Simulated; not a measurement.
# Ba3V2O8, a composed functional: a self-consistent calculation at fixed positions

Program: an electronic-structure code (development build), plane waves with its own PAW datasets. The cell is a known structure type with other elements put in, at an estimated volume. It was generated, and needn't be a real material.

## Input

Lengths are in Å, energies in eV and positions fractional. Keys for the starting density, mixing and convergence are left out.

```yaml
crystal:
  lattice:
    - [5.81951536, 0.0, 0.0]
    - [-2.90975818, 5.03984945, 0.0]
    - [-2.90975818, 1.67994646, 7.20674751]
  atoms:
    - { symbol: Ba, position: [0.0, 0.0, 0.0] }
    - { symbol: Ba, position: [0.2053, 0.7947, 0.6159] }
    - { symbol: Ba, position: [0.7947, 0.2053, 0.3841] }
    - { symbol: V, position: [0.408, 0.592, 0.224] }
    - { symbol: V, position: [0.592, 0.408, 0.776] }
    - { symbol: O, position: [0.327, 0.673, 0.981] }
    - { symbol: O, position: [0.673, 0.327, 0.019] }
    - { symbol: O, position: [0.738, 0.262, 0.694] }
    - { symbol: O, position: [0.738, 0.782, 0.694] }
    - { symbol: O, position: [0.218, 0.262, 0.694] }
    - { symbol: O, position: [0.262, 0.738, 0.306] }
    - { symbol: O, position: [0.782, 0.738, 0.306] }
    - { symbol: O, position: [0.262, 0.218, 0.306] }
kpoints:
  mp_grid: { grid: [4, 4, 3], shift: [0.5, 0.5, 0.5] }
magnetization:
  spin_polarized: false
scf:
  occupations: { method: cold, width: 0.0283 }
  lower_state_search: "off"
hamiltonian:
  pseudopotentials: { kind: paw }
  xc: { exchange: b88, correlation: pbe }
basis:
  ecutwfc: 420
```

## Result

- Free energy: -28322.0328 eV per cell, -2178.6179 eV per atom (its zero depends on the PAW datasets)
- Energy extrapolated to zero smearing: -28322.0328 eV per cell
- Valence electrons: 104
- k-points at the start of the run: 16
- Spin: not polarised

Electrons near each atom are the smooth valence density's integral over a sphere (radii in Å: Ba 1.40, V 1.40, O 0.95). The spheres may overlap, only waves up to 11 Å⁻¹ are summed, and the values aren't ionic charges.

| Atom | Electrons |
|---|---|
| Ba 1 | 7.37 |
| Ba 2 | 7.38 |
| Ba 3 | 7.38 |
| V 4 | 13.61 |
| V 5 | 13.61 |
| O 6 | 5.63 |
| O 7 | 5.63 |
| O 8 | 5.62 |
| O 9 | 5.62 |
| O 10 | 5.62 |
| O 11 | 5.62 |
| O 12 | 5.62 |
| O 13 | 5.62 |

Long-wave Fourier components of the smooth valence density, as its integral over the cell times exp(-iG·r), in electrons:

| h k l | d, Å | Re | Im |
|---|---|---|---|
| 0 0 1 | 7.207 | -0.64 | 0.00 |
| 0 1 0 | 4.908 | -12.3 | 0.00 |
| 1 0 0 | 4.908 | -12.3 | 0.00 |
| 1 -1 -1 | 4.908 | -12.3 | 0.00 |
| 0 1 1 | 4.568 | 8.14 | 0.00 |
| 1 0 -1 | 4.568 | 8.14 | 0.00 |
| 1 -1 0 | 4.568 | 8.14 | 0.00 |
| 0 1 -1 | 3.686 | -17.0 | 0.00 |
| 1 0 1 | 3.686 | -17.0 | 0.00 |
| 1 -1 -2 | 3.686 | -17.0 | 0.00 |
| 0 0 2 | 3.603 | -24.8 | 0.00 |
| 1 0 -2 | 3.282 | 15.8 | 0.00 |
| 1 -1 1 | 3.282 | 15.8 | 0.00 |
| 0 1 2 | 3.282 | 15.8 | 0.00 |

This state isn't known to be the ground state.
